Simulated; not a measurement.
# O4Zr2, r2SCAN: a self-consistent calculation at fixed positions

Program: an electronic-structure code (development build), plane waves with its own PAW datasets. The cell is strained, with displaced atoms. It was generated, and needn't be a real material.

## Input

Lengths are in Å, energies in eV and positions fractional. Keys for the starting density, mixing and convergence are left out.

```yaml
crystal:
  lattice:
    - [3.50859263, 0.00034825, -0.0002606]
    - [0.00034825, 3.5089996, 0.00041972]
    - [-0.00037598, 0.00060555, 5.06204603]
  atoms:
    - { symbol: O, position: [0.01594073, 0.51408943, 0.04052358] }
    - { symbol: O, position: [0.98142434, 0.49564062, 0.55646532] }
    - { symbol: O, position: [0.4643935, 0.02418071, 0.47927118] }
    - { symbol: O, position: [0.5286488, 0.99756421, 0.94478521] }
    - { symbol: Zr, position: [0.03665594, 0.98815448, 0.02073755] }
    - { symbol: Zr, position: [0.53137499, 0.45719914, 0.51275089] }
kpoints:
  mp_grid: { grid: [5, 5, 4], shift: [0.0, 0.0, 0.0] }
magnetization:
  spin_polarized: false
scf:
  occupations: { method: tetrahedron }
  lower_state_search: "off"
hamiltonian:
  pseudopotentials: { kind: paw }
  xc: r2scan
basis:
  ecutwfc: 500
```

## Result

- Free energy: -10660.2796 eV per cell, -1776.7133 eV per atom (its zero depends on the PAW datasets)
- Valence electrons: 48
- k-points at the start of the run: 51
- Spin: not polarised

Electrons near each atom are the smooth valence density's integral over a sphere (radii in Å: O 0.95, Zr 1.40). The spheres may overlap, only waves up to 11 Å⁻¹ are summed, and the values aren't ionic charges.

| Atom | Electrons |
|---|---|
| O 1 | 6.19 |
| O 2 | 6.23 |
| O 3 | 6.30 |
| O 4 | 6.09 |
| Zr 5 | 12.47 |
| Zr 6 | 13.31 |

Long-wave Fourier components of the smooth valence density, as its integral over the cell times exp(-iG·r), in electrons:

| h k l | d, Å | Re | Im |
|---|---|---|---|
| 0 0 1 | 5.062 | -0.20 | 1.27 |
| 0 1 0 | 3.509 | 0.09 | -1.70 |
| 1 0 0 | 3.509 | 0.04 | -0.34 |
| 0 1 1 | 2.884 | 11.1 | 2.51 |
| 1 0 -1 | 2.884 | 12.4 | 0.08 |
| 0 1 -1 | 2.884 | 10.7 | 3.85 |
| 1 0 1 | 2.883 | 10.5 | -3.30 |
| 0 0 2 | 2.531 | 23.6 | -3.11 |
| 1 1 0 | 2.481 | -6.58 | 0.16 |
| 1 -1 0 | 2.481 | -6.97 | -4.53 |
| 1 1 1 | 2.228 | 0.10 | -0.20 |
| 1 1 -1 | 2.228 | 0.03 | 2.30 |
| 1 -1 -1 | 2.228 | 0.34 | 4.17 |
| 1 -1 1 | 2.228 | -0.28 | 1.62 |

This state isn't known to be the ground state.
